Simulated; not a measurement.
# Ge4Sc2, r2SCAN: a self-consistent calculation at fixed positions

Program: an electronic-structure code (development build), plane waves with its own PAW datasets. The cell is a known structure type with other elements put in, then strained and with its atoms displaced. It was generated, and needn't be a real material.

## Input

Lengths are in Å, energies in eV and positions fractional. Keys for the starting density, mixing and convergence are left out.

```yaml
crystal:
  lattice:
    - [0.027256, 4.022427, -0.025507]
    - [4.043525, 0.027256, 0.017702]
    - [2.004779, 2.068949, -6.975549]
  atoms:
    - { symbol: Ge, position: [0.436121, 0.450469, 0.173844] }
    - { symbol: Ge, position: [0.156289, 0.725111, 0.685206] }
    - { symbol: Ge, position: [0.385824, 0.862914, 0.331427] }
    - { symbol: Ge, position: [0.609919, 0.627897, 0.82488] }
    - { symbol: Sc, position: [0.006746, 0.966731, 0.011869] }
    - { symbol: Sc, position: [0.773768, 0.247146, 0.51124] }
kpoints:
  mp_grid: { grid: [5, 5, 3], shift: [0.5, 0.5, 0.5] }
magnetization:
  spin_polarized: false
scf:
  occupations: { method: fermi_dirac, width: 0.0257 }
  lower_state_search: "off"
hamiltonian:
  pseudopotentials: { kind: paw }
  xc: r2scan
basis:
  ecutwfc: 500
```

## Result

- Free energy: -21493.1158 eV per cell, -3582.1860 eV per atom (its zero depends on the PAW datasets)
- Energy extrapolated to zero smearing: -21493.1128 eV per cell
- Valence electrons: 78
- k-points at the start of the run: 38
- Spin: not polarised

Electrons near each atom are the smooth valence density's integral over a sphere (radii in Å: Ge 1.40, Sc 1.40). The spheres may overlap, only waves up to 11 Å⁻¹ are summed, and the values aren't ionic charges.

| Atom | Electrons |
|---|---|
| Ge 1 | 13.34 |
| Ge 2 | 13.45 |
| Ge 3 | 13.29 |
| Ge 4 | 13.45 |
| Sc 5 | 9.41 |
| Sc 6 | 9.41 |

Long-wave Fourier components of the smooth valence density, as its integral over the cell times exp(-iG·r), in electrons:

| h k l | d, Å | Re | Im |
|---|---|---|---|
| 0 0 1 | 6.971 | 0.36 | 0.61 |
| 0 1 0 | 3.892 | -5.10 | 17.9 |
| 1 0 1 | 3.877 | -8.97 | 14.4 |
| 0 1 1 | 3.874 | -16.0 | -3.06 |
| 1 0 0 | 3.851 | -12.0 | -6.47 |
| 0 0 2 | 3.486 | -11.0 | -0.83 |
| 0 1 -1 | 3.064 | 6.96 | 7.25 |
| 1 0 2 | 3.061 | 9.24 | 3.35 |
| 0 1 2 | 3.037 | 5.15 | -10.1 |
| 1 0 -1 | 3.022 | 6.75 | -11.3 |
| 1 1 1 | 2.871 | 0.69 | 3.07 |
| 1 -1 0 | 2.832 | 0.78 | -1.19 |
| 1 1 2 | 2.657 | 26.3 | -8.72 |
| 1 1 0 | 2.652 | 25.2 | -5.70 |

This state isn't known to be the ground state.
